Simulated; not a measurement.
# SeNa2Ni2, a composed functional: a self-consistent calculation at fixed positions

Program: an electronic-structure code (development build), plane waves with its own PAW datasets. The cell is a crystal's, with a point defect. It was generated, and needn't be a real material.

## Input

Lengths are in Å, energies in eV and positions fractional. Keys for the starting density, mixing and convergence are left out.

```yaml
crystal:
  lattice:
    - [3.936828, -0.01128, 0.053811]
    - [-0.01128, 3.989097, -0.148405]
    - [0.089511, -0.246859, 6.652474]
  atoms:
    - { symbol: Se, position: [0.827845, 0.673242, 0.27183] }
    - { symbol: Na, position: [0.276124, 0.283437, 0.159118] }
    - { symbol: Na, position: [0.811676, 0.712678, 0.83559] }
    - { symbol: Ni, position: [0.734763, 0.220743, 0.45104] }
    - { symbol: Ni, position: [0.244218, 0.778693, 0.541841] }
kpoints:
  mp_grid: { grid: [3, 3, 2], shift: [0, 0, 0] }
magnetization:
  spin_polarized: false
scf:
  occupations: { method: fermi_dirac }
hamiltonian:
  pseudopotentials: { kind: paw }
  xc:
    exchange: pbe
    correlation: pbe
    exx: [{ coeff: 0.366, omega: 0.895 }, { coeff: 0.086 }]
basis:
  ecutwfc: 420
```

## Result

The hybrid ran on the mesh above. Its free energy and density were then corrected to a 5×5×3 mesh, by adding the change that a PBE run showed between the two meshes.

- Free energy: -20117.3606 eV per cell, -4023.4721 eV per atom (its zero depends on the PAW datasets)
- Valence electrons: 70
- k-points at the start of the run: 10
- Spin: not polarised

Electrons near each atom are the smooth valence density's integral over a sphere (radii in Å: Se 1.40, Na 1.40, Ni 1.38). The spheres may overlap, only waves up to 11 Å⁻¹ are summed, and the values aren't ionic charges.

| Atom | Electrons |
|---|---|
| Se 1 | 15.24 |
| Na 2 | 8.47 |
| Na 3 | 8.33 |
| Ni 4 | 17.56 |
| Ni 5 | 17.28 |

Long-wave Fourier components of the smooth valence density, as its integral over the cell times exp(-iG·r), in electrons:

| h k l | d, Å | Re | Im |
|---|---|---|---|
| 0 0 1 | 6.637 | -25.9 | -15.1 |
| 0 1 0 | 3.981 | -3.63 | 11.2 |
| 1 0 0 | 3.936 | 6.62 | 10.6 |
| 0 1 -1 | 3.531 | 3.32 | -7.02 |
| 1 0 1 | 3.426 | 7.86 | -3.21 |
| 1 0 -1 | 3.346 | -6.16 | 0.16 |
| 0 0 2 | 3.318 | 6.52 | 3.89 |
| 0 1 1 | 3.307 | -15.1 | 3.36 |
| 1 -1 0 | 2.805 | -8.55 | -13.7 |
| 1 1 0 | 2.793 | 2.97 | 5.18 |
| 1 -1 1 | 2.652 | 25.9 | -4.82 |
| 0 1 -2 | 2.647 | 9.27 | -7.09 |
| 1 1 -1 | 2.605 | -31.5 | -8.69 |
| 1 0 2 | 2.571 | -32.1 | -5.91 |

This state isn't known to be the ground state.
